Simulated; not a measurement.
# Br6B2, r2SCAN: a self-consistent calculation at fixed positions

Program: an electronic-structure code (development build), plane waves with its own PAW datasets. The cell is a crystal's, with a point defect. It was generated, and needn't be a real material.

## Input

Lengths are in Å, energies in eV and positions fractional. Keys for the starting density, mixing and convergence are left out.

```yaml
crystal:
  lattice:
    - [6.180434, 0.053746, -0.035936]
    - [-3.043671, 5.610344, 0.114865]
    - [-0.038505, 0.119886, 6.8802]
  atoms:
    - { symbol: Br, position: [0.333539, 0.008484, 0.22699] }
    - { symbol: B, position: [0.329984, 0.331969, 0.72848] }
    - { symbol: Br, position: [0.999465, 0.315458, 0.258316] }
    - { symbol: Br, position: [0.664439, 0.997504, 0.762413] }
    - { symbol: Br, position: [0.669096, 0.660426, 0.247537] }
    - { symbol: Br, position: [0.991706, 0.653444, 0.776849] }
    - { symbol: B, position: [0.332474, 0.67244, 0.231185] }
    - { symbol: Br, position: [0.670478, 0.345097, 0.747835] }
kpoints:
  mp_grid: { grid: [4, 3, 3], shift: [0.0, 0.0, 0.0] }
magnetization:
  spin_polarized: false
scf:
  occupations: { method: fermi_dirac, width: 0.0304 }
  lower_state_search: "off"
hamiltonian:
  pseudopotentials: { kind: paw }
  xc: r2scan
total_charge: -2
basis:
  ecutwfc: 500
```

## Result

- Free energy: -17054.9629 eV per cell, -2131.8704 eV per atom (its zero depends on the PAW datasets)
- Energy extrapolated to zero smearing: -17054.9485 eV per cell
- Valence electrons: 50
- k-points at the start of the run: 19
- Spin: not polarised

Electrons near each atom are the smooth valence density's integral over a sphere (radii in Å: Br 1.40, B 1.15). The spheres may overlap, only waves up to 11 Å⁻¹ are summed, and the values aren't ionic charges.

| Atom | Electrons |
|---|---|
| Br 1 | 6.13 |
| B 2 | 2.28 |
| Br 3 | 6.10 |
| Br 4 | 6.38 |
| Br 5 | 6.15 |
| Br 6 | 6.50 |
| B 7 | 2.41 |
| Br 8 | 6.89 |

Long-wave Fourier components of the smooth valence density, as its integral over the cell times exp(-iG·r), in electrons:

| h k l | d, Å | Re | Im |
|---|---|---|---|
| 0 0 1 | 6.877 | 1.97 | 0.17 |
| 0 1 0 | 5.634 | -2.40 | -0.52 |
| 1 0 0 | 5.458 | -2.02 | 5.51 |
| 1 -1 0 | 5.379 | -5.89 | -2.59 |
| 0 1 1 | 4.434 | 3.35 | 0.69 |
| 1 -1 -1 | 4.293 | -6.21 | 3.40 |
| 1 0 1 | 4.288 | -7.68 | -0.27 |
| 0 1 -1 | 4.286 | -1.94 | 2.19 |
| 1 0 -1 | 4.262 | 7.67 | -0.11 |
| 1 -1 1 | 4.183 | 3.86 | -4.98 |
| 0 0 2 | 3.438 | -23.7 | 0.03 |
| 1 1 0 | 3.235 | -4.60 | -2.40 |
| 1 -2 0 | 3.185 | -4.39 | -0.56 |
| 2 -1 0 | 3.090 | -3.47 | 1.74 |

This state isn't known to be the ground state.
